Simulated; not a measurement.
# Rb2ScF6Na, r2SCAN: a self-consistent calculation at fixed positions

Program: an electronic-structure code (development build), plane waves with its own PAW datasets. The cell is a known structure type with other elements put in, at an estimated volume. It was generated, and needn't be a real material.

## Input

Lengths are in Å, energies in eV and positions fractional. Keys for the starting density, mixing and convergence are left out.

```yaml
crystal:
  lattice:
    - [0.0, 4.284649, 4.284649]
    - [4.284649, 0.0, 4.284649]
    - [4.284649, 4.284649, 0.0]
  atoms:
    - { symbol: Rb, position: [0.25, 0.25, 0.25] }
    - { symbol: Rb, position: [0.75, 0.75, 0.75] }
    - { symbol: Sc, position: [0.0, 0.0, 0.0] }
    - { symbol: F, position: [0.7658, 0.2342, 0.2342] }
    - { symbol: F, position: [0.2342, 0.7658, 0.2342] }
    - { symbol: F, position: [0.2342, 0.7658, 0.7658] }
    - { symbol: F, position: [0.7658, 0.2342, 0.7658] }
    - { symbol: F, position: [0.2342, 0.2342, 0.7658] }
    - { symbol: F, position: [0.7658, 0.7658, 0.2342] }
    - { symbol: Na, position: [0.5, 0.5, 0.5] }
kpoints:
  mp_grid: { grid: [4, 4, 4], shift: [0.0, 0.0, 0.0] }
magnetization:
  spin_polarized: false
scf:
  occupations: { method: fermi_dirac }
  lower_state_search: "off"
hamiltonian:
  pseudopotentials: { kind: paw }
  xc: r2scan
basis:
  ecutwfc: 500
```

## Result

- Free energy: -15062.2549 eV per cell, -1506.2255 eV per atom (its zero depends on the PAW datasets)
- Energy extrapolated to zero smearing: -15062.2549 eV per cell
- Valence electrons: 80
- k-points at the start of the run: 8
- Spin: not polarised

Electrons near each atom are the smooth valence density's integral over a sphere (radii in Å: Rb 1.40, Sc 1.40, F 0.96, Na 1.40). The spheres may overlap, only waves up to 11 Å⁻¹ are summed, and the values aren't ionic charges.

| Atom | Electrons |
|---|---|
| Rb 1 | 7.45 |
| Rb 2 | 7.45 |
| Sc 3 | 10.25 |
| F 4 | 6.75 |
| F 5 | 6.75 |
| F 6 | 6.75 |
| F 7 | 6.75 |
| F 8 | 6.75 |
| F 9 | 6.75 |
| Na 10 | 8.44 |

Long-wave Fourier components of the smooth valence density, as its integral over the cell times exp(-iG·r), in electrons:

| h k l | d, Å | Re | Im |
|---|---|---|---|
| 0 0 1 | 4.947 | 4.51 | 0.00 |
| 0 1 0 | 4.947 | 4.51 | 0.00 |
| 1 0 0 | 4.947 | 4.51 | 0.00 |
| 1 1 1 | 4.947 | 4.51 | 0.00 |
| 0 1 1 | 4.285 | 16.5 | 0.00 |
| 1 0 1 | 4.285 | 16.5 | 0.00 |
| 1 1 0 | 4.285 | 16.5 | 0.00 |
| 0 1 -1 | 3.030 | 10.7 | 0.00 |
| 1 0 -1 | 3.030 | 10.7 | 0.00 |
| 1 1 2 | 3.030 | 10.7 | 0.00 |
| 1 2 1 | 3.030 | 10.7 | 0.00 |
| 1 -1 0 | 3.030 | 10.7 | 0.00 |
| 2 1 1 | 3.030 | 10.7 | 0.00 |
| 0 1 2 | 2.584 | -1.74 | 0.00 |

This state isn't known to be the ground state.
